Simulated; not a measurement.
# Bi4Mo2O8, PBE: a self-consistent calculation at fixed positions

Program: an electronic-structure code (development build), plane waves with its own PAW datasets. The cell is disordered. It was generated, and needn't be a real material.

## Input

Lengths are in Å, energies in eV and positions fractional. Keys for the starting density, mixing and convergence are left out.

```yaml
crystal:
  lattice:
    - [5.992385, 1.064029, -2.110727]
    - [0.699585, 6.625909, -0.108237]
    - [1.119067, -0.045805, 7.598781]
  atoms:
    - { symbol: Bi, position: [0.813006, 0.646293, 0.620338] }
    - { symbol: Bi, position: [0.312566, 0.395044, 0.375688] }
    - { symbol: Bi, position: [0.065487, 0.046912, 0.886901] }
    - { symbol: Bi, position: [0.862839, 0.172701, 0.439845] }
    - { symbol: Mo, position: [0.291792, 0.511551, 0.93507] }
    - { symbol: Mo, position: [0.613915, 0.002021, 0.051341] }
    - { symbol: O, position: [0.647816, 0.06377, 0.693256] }
    - { symbol: O, position: [0.780312, 0.36716, 0.032191] }
    - { symbol: O, position: [0.313712, 0.793216, 0.512545] }
    - { symbol: O, position: [0.295121, 0.099179, 0.624539] }
    - { symbol: O, position: [0.974597, 0.764876, 0.328394] }
    - { symbol: O, position: [0.72325, 0.604278, 0.22952] }
    - { symbol: O, position: [0.517714, 0.966856, 0.394177] }
    - { symbol: O, position: [0.178079, 0.955012, 0.252214] }
kpoints:
  mp_grid: { grid: [3, 3, 3], shift: [0.0, 0.0, 0.5] }
magnetization:
  spin_polarized: false
scf:
  occupations: { method: fermi_dirac }
  lower_state_search: "off"
hamiltonian:
  pseudopotentials: { kind: paw }
  xc: pbe
basis:
  ecutwfc: 420
```

## Result

- Free energy: -63999.7794 eV per cell, -4571.4128 eV per atom (its zero depends on the PAW datasets)
- Energy extrapolated to zero smearing: -63999.3936 eV per cell
- Valence electrons: 136
- k-points at the start of the run: 14
- Spin: not polarised

Electrons near each atom are the smooth valence density's integral over a sphere (radii in Å: Bi 1.40, Mo 1.40, O 0.95). The spheres may overlap, only waves up to 11 Å⁻¹ are summed, and the values aren't ionic charges.

| Atom | Electrons |
|---|---|
| Bi 1 | 12.46 |
| Bi 2 | 12.45 |
| Bi 3 | 12.52 |
| Bi 4 | 12.47 |
| Mo 5 | 11.95 |
| Mo 6 | 11.85 |
| O 7 | 5.29 |
| O 8 | 5.23 |
| O 9 | 5.19 |
| O 10 | 5.24 |
| O 11 | 5.24 |
| O 12 | 5.21 |
| O 13 | 5.25 |
| O 14 | 5.22 |

Long-wave Fourier components of the smooth valence density, as its integral over the cell times exp(-iG·r), in electrons:

| h k l | d, Å | Re | Im |
|---|---|---|---|
| 0 0 1 | 7.533 | -10.7 | -6.87 |
| 0 1 0 | 6.414 | 14.9 | -4.26 |
| 1 0 0 | 6.088 | 2.90 | 2.19 |
| 1 0 -1 | 5.263 | -3.21 | -7.11 |
| 1 1 0 | 5.170 | -1.47 | 6.14 |
| 0 1 1 | 5.000 | 0.34 | -0.48 |
| 0 1 -1 | 4.776 | -0.38 | -6.53 |
| 1 1 -1 | 4.543 | 4.38 | 5.87 |
| 1 0 1 | 4.340 | -1.31 | 2.08 |
| 1 1 1 | 4.029 | 11.1 | 1.92 |
| 1 -1 0 | 3.918 | 3.16 | 3.86 |
| 0 0 2 | 3.767 | 17.0 | 14.0 |
| 1 -1 -1 | 3.718 | 0.43 | 4.54 |
| 1 0 -2 | 3.525 | -29.4 | -10.2 |

This state isn't known to be the ground state.
